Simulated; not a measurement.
# Pb2Pd4Gd4, PBE: a self-consistent calculation at fixed positions

Program: an electronic-structure code (development build), plane waves with its own PAW datasets. The cell is a slab in vacuum. It was generated, and needn't be a real material.

## Input

Lengths are in Å, energies in eV and positions fractional. Keys for the starting density, mixing and convergence are left out.

```yaml
crystal:
  lattice:
    - [8.465244, 0.0, 0.0]
    - [1.566621, 8.335533, 0.0]
    - [0.0, 0.0, 14.939102]
  atoms:
    - { symbol: Pb, position: [0.130122, 0.124874, 0.179001] }
    - { symbol: Pb, position: [0.629451, 0.632165, 0.17629] }
    - { symbol: Pd, position: [0.963811, 0.66597, 0.077962] }
    - { symbol: Pd, position: [0.511489, 0.981667, 0.119768] }
    - { symbol: Pd, position: [0.178405, 0.434493, 0.083982] }
    - { symbol: Pd, position: [0.653976, 0.134591, 0.036695] }
    - { symbol: Gd, position: [0.811809, 0.977682, 0.169203] }
    - { symbol: Gd, position: [0.253454, 0.73439, 0.103828] }
    - { symbol: Gd, position: [0.473428, 0.313691, 0.173034] }
    - { symbol: Gd, position: [0.89888, 0.386705, 0.035765] }
kpoints:
  mp_grid: { grid: [2, 2, 1], shift: [0.5, 0.5, 0.0] }
magnetization:
  spin_polarized: false
scf:
  occupations: { method: fermi_dirac, width: 0.0381 }
  lower_state_search: "off"
hamiltonian:
  pseudopotentials: { kind: paw }
  xc: pbe
basis:
  ecutwfc: 420
```

## Result

- Free energy: -89000.1823 eV per cell, -8900.0182 eV per atom (its zero depends on the PAW datasets)
- Energy extrapolated to zero smearing: -89000.0657 eV per cell
- Valence electrons: 172
- k-points at the start of the run: 2
- Spin: not polarised

Electrons near each atom are the smooth valence density's integral over a sphere (radii in Å: Pb 1.40, Pd 1.40, Gd 1.40). The spheres may overlap, only waves up to 11 Å⁻¹ are summed, and the values aren't ionic charges.

| Atom | Electrons |
|---|---|
| Pb 1 | 12.01 |
| Pb 2 | 12.02 |
| Pd 3 | 17.42 |
| Pd 4 | 17.41 |
| Pd 5 | 17.44 |
| Pd 6 | 17.43 |
| Gd 7 | 15.95 |
| Gd 8 | 15.87 |
| Gd 9 | 15.87 |
| Gd 10 | 15.93 |

Long-wave Fourier components of the smooth valence density, as the integral over the cell of the density times exp(-iG·r), in electrons:

| h k l | d, Å | Re | Im |
|---|---|---|---|
| 0 0 1 | 14.939 | 121 | -103 |
| 0 1 0 | 8.335 | 0.30 | -9.63 |
| 1 0 0 | 8.320 | 0.17 | 9.47 |
| 0 0 2 | 7.470 | 19.5 | -122 |
| 0 1 1 | 7.279 | -7.46 | -14.1 |
| 0 1 -1 | 7.279 | -4.25 | 0.34 |
| 1 0 1 | 7.269 | 7.97 | 15.4 |
| 1 0 -1 | 7.269 | 5.79 | -0.81 |
| 1 1 0 | 6.521 | -18.0 | 29.9 |
| 1 1 1 | 5.977 | -0.80 | 32.4 |
| 1 1 -1 | 5.977 | -32.4 | 16.8 |
| 0 1 2 | 5.563 | -13.4 | -6.88 |
| 0 1 -2 | 5.563 | -19.7 | -1.61 |
| 1 0 2 | 5.558 | 15.7 | 8.68 |

This state isn't known to be the ground state. Spin polarisation was switched off, and a magnetic state may lie much lower.
